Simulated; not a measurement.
# KCd4P3, a composed functional: a self-consistent calculation at fixed positions

Program: an electronic-structure code (development build), plane waves with its own PAW datasets. The cell matches entry 4326069 of the Crystallography Open Database, at 1.015 times its volume per atom.

## Input

Lengths are in Å, energies in eV and positions fractional. Keys for the starting density, mixing and convergence are left out.

```yaml
crystal:
  lattice:
    - [4.37494, 0.0, 0.0]
    - [-2.18747, 3.788815, 0.0]
    - [-2.18747, 1.262938, 11.852025]
  atoms:
    - { symbol: K, position: [0.5, 0.5, 0.5] }
    - { symbol: Cd, position: [0.09027, 0.90973, 0.27081] }
    - { symbol: Cd, position: [0.90973, 0.09027, 0.72919] }
    - { symbol: Cd, position: [0.30177, 0.69823, 0.90531] }
    - { symbol: Cd, position: [0.69823, 0.30177, 0.09469] }
    - { symbol: P, position: [0.22904, 0.77096, 0.68712] }
    - { symbol: P, position: [0.77096, 0.22904, 0.31288] }
    - { symbol: P, position: [0.0, 0.0, 0.0] }
kpoints:
  mp_grid: { grid: [3, 3, 1], shift: [0, 0, 0] }
magnetization:
  spin_polarized: false
scf:
  occupations: { method: fermi_dirac }
hamiltonian:
  pseudopotentials: { kind: paw }
  xc: { exchange: pbesol, correlation: pbesol, exx: { coeff: 0.07 } }
basis:
  ecutwfc: 420
```

## Result

The hybrid ran on the mesh above. Its free energy and density were then corrected to a 5×5×2 mesh, by adding the change that a PBEsol run showed between the two meshes.

- Free energy: -36505.8824 eV per cell, -4563.2353 eV per atom (its zero depends on the PAW datasets)
- Valence electrons: 104
- k-points at the start of the run: 4
- Spin: not polarised

Electrons near each atom are the smooth valence density's integral over a sphere (radii in Å: K 1.40, Cd 1.40, P 1.39). The spheres may overlap, only waves up to 11 Å⁻¹ are summed, and the values aren't ionic charges.

| Atom | Electrons |
|---|---|
| K 1 | 7.84 |
| Cd 2 | 18.79 |
| Cd 3 | 18.79 |
| Cd 4 | 18.71 |
| Cd 5 | 18.71 |
| P 6 | 4.49 |
| P 7 | 4.49 |
| P 8 | 4.39 |

Long-wave Fourier components of the smooth valence density, as its integral over the cell times exp(-iG·r), in electrons:

| h k l | d, Å | Re | Im |
|---|---|---|---|
| 0 0 1 | 11.852 | 19.6 | 0.00 |
| 0 0 2 | 5.926 | -15.4 | 0.00 |
| 0 0 3 | 3.951 | 7.36 | 0.00 |
| 1 0 0 | 3.768 | 13.4 | 0.00 |
| 0 1 0 | 3.768 | 13.4 | 0.00 |
| 1 -1 -1 | 3.768 | 13.4 | 0.00 |
| 1 0 -1 | 3.706 | -7.83 | 0.00 |
| 1 -1 0 | 3.706 | -7.83 | 0.00 |
| 0 1 1 | 3.706 | -7.83 | 0.00 |
| 0 1 -1 | 3.485 | 1.19 | 0.00 |
| 1 0 1 | 3.485 | 1.19 | 0.00 |
| 1 -1 -2 | 3.485 | 1.19 | 0.00 |
| 1 0 -2 | 3.344 | -56.6 | 0.00 |
| 1 -1 1 | 3.344 | -56.6 | 0.00 |

This state isn't known to be the ground state.
